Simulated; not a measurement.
# Si4Sr4Mo4, r2SCAN: a self-consistent calculation at fixed positions

Program: an electronic-structure code (development build), plane waves with its own PAW datasets. The cell is a known structure type with other elements put in, then strained and with its atoms displaced. It was generated, and needn't be a real material.

## Input

Lengths are in Å, energies in eV and positions fractional. Keys for the starting density, mixing and convergence are left out.

```yaml
crystal:
  lattice:
    - [7.573136, 0.000549, 0.000865]
    - [0.000335, 4.609807, 0.013555]
    - [0.000978, 0.025141, 8.550409]
  atoms:
    - { symbol: Si, position: [0.257708, 0.264928, 0.39022] }
    - { symbol: Si, position: [0.249544, 0.767622, 0.89486] }
    - { symbol: Si, position: [0.766949, 0.263346, 0.095308] }
    - { symbol: Si, position: [0.731504, 0.751217, 0.585643] }
    - { symbol: Sr, position: [0.025816, 0.259126, 0.692446] }
    - { symbol: Sr, position: [0.483811, 0.730227, 0.174113] }
    - { symbol: Sr, position: [0.531069, 0.246037, 0.837597] }
    - { symbol: Sr, position: [0.968918, 0.755646, 0.330941] }
    - { symbol: Mo, position: [0.153648, 0.237802, 0.068102] }
    - { symbol: Mo, position: [0.35017, 0.741648, 0.568161] }
    - { symbol: Mo, position: [0.646967, 0.24571, 0.429754] }
    - { symbol: Mo, position: [0.84974, 0.748977, 0.929127] }
kpoints:
  mp_grid: { grid: [3, 4, 2], shift: [0.0, 0.0, 0.0] }
magnetization:
  spin_polarized: false
scf:
  occupations: { method: fermi_dirac }
  lower_state_search: "off"
hamiltonian:
  pseudopotentials: { kind: paw }
  xc: r2scan
basis:
  ecutwfc: 500
```

## Result

- Free energy: -36641.4518 eV per cell, -3053.4543 eV per atom (its zero depends on the PAW datasets)
- Energy extrapolated to zero smearing: -36641.2318 eV per cell
- Valence electrons: 112
- k-points at the start of the run: 14
- Spin: not polarised

Electrons near each atom are the smooth valence density's integral over a sphere (radii in Å: Si 1.40, Sr 1.40, Mo 1.40). The spheres may overlap, only waves up to 11 Å⁻¹ are summed, and the values aren't ionic charges.

| Atom | Electrons |
|---|---|
| Si 1 | 3.15 |
| Si 2 | 3.18 |
| Si 3 | 3.22 |
| Si 4 | 3.21 |
| Sr 5 | 8.08 |
| Sr 6 | 8.11 |
| Sr 7 | 8.12 |
| Sr 8 | 8.11 |
| Mo 9 | 12.27 |
| Mo 10 | 12.25 |
| Mo 11 | 12.29 |
| Mo 12 | 12.29 |

Long-wave Fourier components of the smooth valence density, as its integral over the cell times exp(-iG·r), in electrons:

| h k l | d, Å | Re | Im |
|---|---|---|---|
| 0 0 1 | 8.550 | 1.19 | 0.02 |
| 1 0 0 | 7.573 | -0.72 | 0.75 |
| 1 0 1 | 5.670 | 12.1 | 0.92 |
| 1 0 -1 | 5.668 | 11.2 | -1.01 |
| 0 1 0 | 4.610 | -0.50 | -0.01 |
| 0 0 2 | 4.275 | 14.4 | 2.44 |
| 0 1 1 | 4.068 | 1.35 | -1.63 |
| 0 1 -1 | 4.048 | 0.22 | -1.59 |
| 1 1 0 | 3.938 | 0.36 | -0.08 |
| 1 -1 0 | 3.937 | 1.62 | 0.01 |
| 2 0 0 | 3.787 | 3.14 | -0.52 |
| 1 0 2 | 3.723 | -21.0 | 0.88 |
| 1 0 -2 | 3.723 | 17.7 | -0.44 |
| 1 1 1 | 3.584 | -18.6 | -2.40 |

This state isn't known to be the ground state.
